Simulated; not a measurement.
# C, a composed functional: a self-consistent calculation at fixed positions

Program: an electronic-structure code (development build), plane waves with its own PAW datasets. The system is an isolated atom, molecule or cluster in a periodic box.

## Input

Lengths are in Å, energies in eV and positions fractional. Keys for the starting density, mixing and convergence are left out.

```yaml
crystal:
  lattice:
    - [7.070439, 0.0, 0.0]
    - [0.0, 7.070439, 0.0]
    - [0.0, 0.0, 7.070439]
  atoms:
    - { symbol: C, position: [0.5, 0.5, 0.5], spin: 1.0 }
kpoints:
  mp_grid: { grid: [1, 1, 1], shift: [0.0, 0.0, 0.0] }
magnetization:
  spin_polarized: true
scf:
  occupations: { method: fermi_dirac }
hamiltonian:
  pseudopotentials: { kind: paw }
  xc:
    exchange: { pbe: { weight: 1.0, kappa: 0.554, mu: 0.1494 } }
    correlation: pbesol
basis:
  ecutwfc: 420
total_charge: 1
```

## Result

- Free energy: -230.7352 eV per cell, -230.7352 eV per atom (its zero depends on the PAW datasets)
- Energy extrapolated to zero smearing: -230.6981 eV per cell
- Valence electrons: 3
- k-points at the start of the run: 1 (the crystal's symmetry wasn't imposed)
- Spin: collinear
- Total spin moment of the cell: about 1.0 μB

Electrons near each atom are the smooth valence density's integral over a sphere (radii in Å: C 1.06). The spheres may overlap, only waves up to 11 Å⁻¹ are summed, and the values aren't ionic charges. The spin moments are the program's own, from other spheres that don't overlap.

| Atom | Electrons | Spin moment, μB |
|---|---|---|
| C 1 | 2.42 | 1.00 |

Long-wave Fourier components of the smooth valence density, as its integral over the cell times exp(-iG·r), in electrons:

| h k l | d, Å | Re | Im |
|---|---|---|---|
| 0 0 1 | 7.070 | -2.72 | 0.00 |
| 0 1 0 | 7.070 | -2.72 | 0.00 |
| 1 0 0 | 7.070 | -2.72 | 0.00 |
| 0 1 1 | 5.000 | 2.53 | 0.00 |
| 0 1 -1 | 5.000 | 2.42 | 0.00 |
| 1 0 1 | 5.000 | 2.53 | 0.00 |
| 1 0 -1 | 5.000 | 2.42 | 0.00 |
| 1 1 0 | 5.000 | 2.42 | 0.00 |
| 1 -1 0 | 5.000 | 2.53 | 0.00 |
| 1 1 1 | 4.082 | -2.31 | 0.00 |
| 1 1 -1 | 4.082 | -2.11 | 0.00 |
| 1 -1 1 | 4.082 | -2.31 | 0.00 |
| 1 -1 -1 | 4.082 | -2.31 | 0.00 |
| 0 0 2 | 3.535 | 2.06 | 0.00 |

This state isn't known to be the ground state.
